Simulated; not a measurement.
# Ag4Se6Si2, r2SCAN: a self-consistent calculation at fixed positions

Program: an electronic-structure code (development build), plane waves with its own PAW datasets. The cell is a known structure type with other elements put in, at an estimated volume. It was generated, and needn't be a real material.

## Input

Lengths are in Å, energies in eV and positions fractional. Keys for the starting density, mixing and convergence are left out.

```yaml
crystal:
  lattice:
    - [6.116317, 3.672073, 0.0]
    - [6.116317, -3.672073, 0.0]
    - [0.0, 0.0, -6.581616]
  atoms:
    - { symbol: Ag, position: [0.998, 0.306, 0.027] }
    - { symbol: Ag, position: [0.002, 0.694, 0.527] }
    - { symbol: Ag, position: [0.694, 0.002, 0.027] }
    - { symbol: Ag, position: [0.306, 0.998, 0.527] }
    - { symbol: Se, position: [0.319, 0.681, 0.689] }
    - { symbol: Se, position: [0.681, 0.319, 0.189] }
    - { symbol: Se, position: [0.948, 0.336, 0.596] }
    - { symbol: Se, position: [0.052, 0.664, 0.096] }
    - { symbol: Se, position: [0.664, 0.052, 0.596] }
    - { symbol: Se, position: [0.336, 0.948, 0.096] }
    - { symbol: Si, position: [0.405, 0.595, 0.048] }
    - { symbol: Si, position: [0.595, 0.405, 0.548] }
kpoints:
  mp_grid: { grid: [3, 3, 3], shift: [0.0, 0.0, 0.5] }
magnetization:
  spin_polarized: false
scf:
  occupations: { method: fermi_dirac }
  lower_state_search: "off"
hamiltonian:
  pseudopotentials: { kind: paw }
  xc: r2scan
basis:
  ecutwfc: 500
```

## Result

- Free energy: -64563.9416 eV per cell, -5380.3285 eV per atom (its zero depends on the PAW datasets)
- Energy extrapolated to zero smearing: -64563.9408 eV per cell
- Valence electrons: 180
- k-points at the start of the run: 8
- Spin: not polarised

Electrons near each atom are the smooth valence density's integral over a sphere (radii in Å: Ag 1.40, Se 1.40, Si 1.40). The spheres may overlap, only waves up to 11 Å⁻¹ are summed, and the values aren't ionic charges.

| Atom | Electrons |
|---|---|
| Ag 1 | 18.03 |
| Ag 2 | 18.03 |
| Ag 3 | 18.03 |
| Ag 4 | 18.03 |
| Se 5 | 15.31 |
| Se 6 | 15.31 |
| Se 7 | 15.08 |
| Se 8 | 15.08 |
| Se 9 | 15.08 |
| Se 10 | 15.08 |
| Si 11 | 3.47 |
| Si 12 | 3.47 |

Long-wave Fourier components of the smooth valence density, as its integral over the cell times exp(-iG·r), in electrons:

| h k l | d, Å | Re | Im |
|---|---|---|---|
| 0 1 0 | 6.296 | 18.2 | 0.00 |
| 1 0 0 | 6.296 | 18.2 | 0.00 |
| 1 1 0 | 6.116 | -0.69 | 0.00 |
| 0 1 1 | 4.550 | -8.73 | -10.2 |
| 0 1 -1 | 4.550 | 8.73 | -10.2 |
| 1 0 1 | 4.550 | 8.73 | 10.2 |
| 1 0 -1 | 4.550 | -8.73 | 10.2 |
| 1 -1 0 | 3.672 | -72.5 | 0.00 |
| 1 2 0 | 3.565 | -57.8 | 0.00 |
| 2 1 0 | 3.565 | -57.8 | 0.00 |
| 0 0 2 | 3.291 | 52.5 | -78.3 |
| 1 -1 1 | 3.207 | -23.8 | 20.2 |
| 1 -1 -1 | 3.207 | 23.8 | 20.2 |
| 1 2 1 | 3.135 | -32.7 | 3.38 |

This state isn't known to be the ground state.
